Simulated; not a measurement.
# P2Fe2Se6, PBE: a self-consistent calculation at fixed positions

Program: an electronic-structure code (development build), plane waves with its own PAW datasets. The cell matches entry 1527653 of the Crystallography Open Database, at 0.997 times its volume per atom.

## Input

Lengths are in Å, energies in eV and positions fractional. Keys for the starting density, mixing and convergence are left out.

```yaml
crystal:
  lattice:
    - [6.258138, 0.0, 0.0]
    - [-3.129069, 5.419707, 0.0]
    - [-3.129069, 1.806569, 6.592771]
  atoms:
    - { symbol: P, position: [0.5569, 0.4431, 0.6707] }
    - { symbol: Fe, position: [0.8313, 0.1687, 0.4939] }
    - { symbol: Fe, position: [0.1658, 0.8342, 0.4974] }
    - { symbol: Se, position: [0.5697, 0.0582, 0.7438] }
    - { symbol: Se, position: [0.9418, 0.7677, 0.7438] }
    - { symbol: Se, position: [0.2323, 0.4303, 0.7438] }
    - { symbol: P, position: [0.4437, 0.5563, 0.3311] }
    - { symbol: Se, position: [0.4115, 0.917, 0.24] }
    - { symbol: Se, position: [0.083, 0.2545, 0.24] }
    - { symbol: Se, position: [0.7455, 0.5885, 0.24] }
kpoints:
  mp_grid: { grid: [4, 4, 3], shift: [0.5, 0.5, 0.0] }
magnetization:
  spin_polarized: false
scf:
  occupations: { method: fermi_dirac }
  lower_state_search: "off"
hamiltonian:
  pseudopotentials: { kind: paw }
  xc: pbe
basis:
  ecutwfc: 420
```

## Result

- Free energy: -43286.5218 eV per cell, -4328.6522 eV per atom (its zero depends on the PAW datasets)
- Energy extrapolated to zero smearing: -43286.3897 eV per cell
- Valence electrons: 138
- k-points at the start of the run: 24
- Spin: not polarised

Electrons near each atom are the smooth valence density's integral over a sphere (radii in Å: P 1.39, Fe 1.40, Se 1.40). The spheres may overlap, only waves up to 11 Å⁻¹ are summed, and the values aren't ionic charges.

| Atom | Electrons |
|---|---|
| P 1 | 4.87 |
| Fe 2 | 15.28 |
| Fe 3 | 15.41 |
| Se 4 | 14.97 |
| Se 5 | 14.97 |
| Se 6 | 14.97 |
| P 7 | 5.26 |
| Se 8 | 15.06 |
| Se 9 | 15.06 |
| Se 10 | 15.06 |

Long-wave Fourier components of the smooth valence density, as the integral over the cell of the density times exp(-iG·r), in electrons:

| h k l | d, Å | Re | Im |
|---|---|---|---|
| 0 0 1 | 6.593 | -32.3 | -0.76 |
| 0 1 0 | 5.227 | 9.38 | 3.17 |
| 1 0 0 | 5.227 | 9.38 | -3.17 |
| 1 -1 -1 | 5.227 | 9.38 | 3.17 |
| 0 1 1 | 4.753 | -11.7 | 1.67 |
| 1 0 -1 | 4.753 | -11.7 | -1.67 |
| 1 -1 0 | 4.753 | -11.7 | 1.67 |
| 0 1 -1 | 3.653 | -9.35 | -1.47 |
| 1 0 1 | 3.653 | -9.35 | 1.47 |
| 1 -1 -2 | 3.653 | -9.35 | -1.47 |
| 0 0 2 | 3.296 | -46.4 | -5.69 |
| 1 0 -2 | 3.195 | 11.7 | 2.23 |
| 0 1 2 | 3.195 | 11.7 | -2.23 |
| 1 -1 1 | 3.195 | 11.7 | -2.23 |

This state isn't known to be the ground state. Spin polarisation was switched off, and a magnetic state may lie much lower.
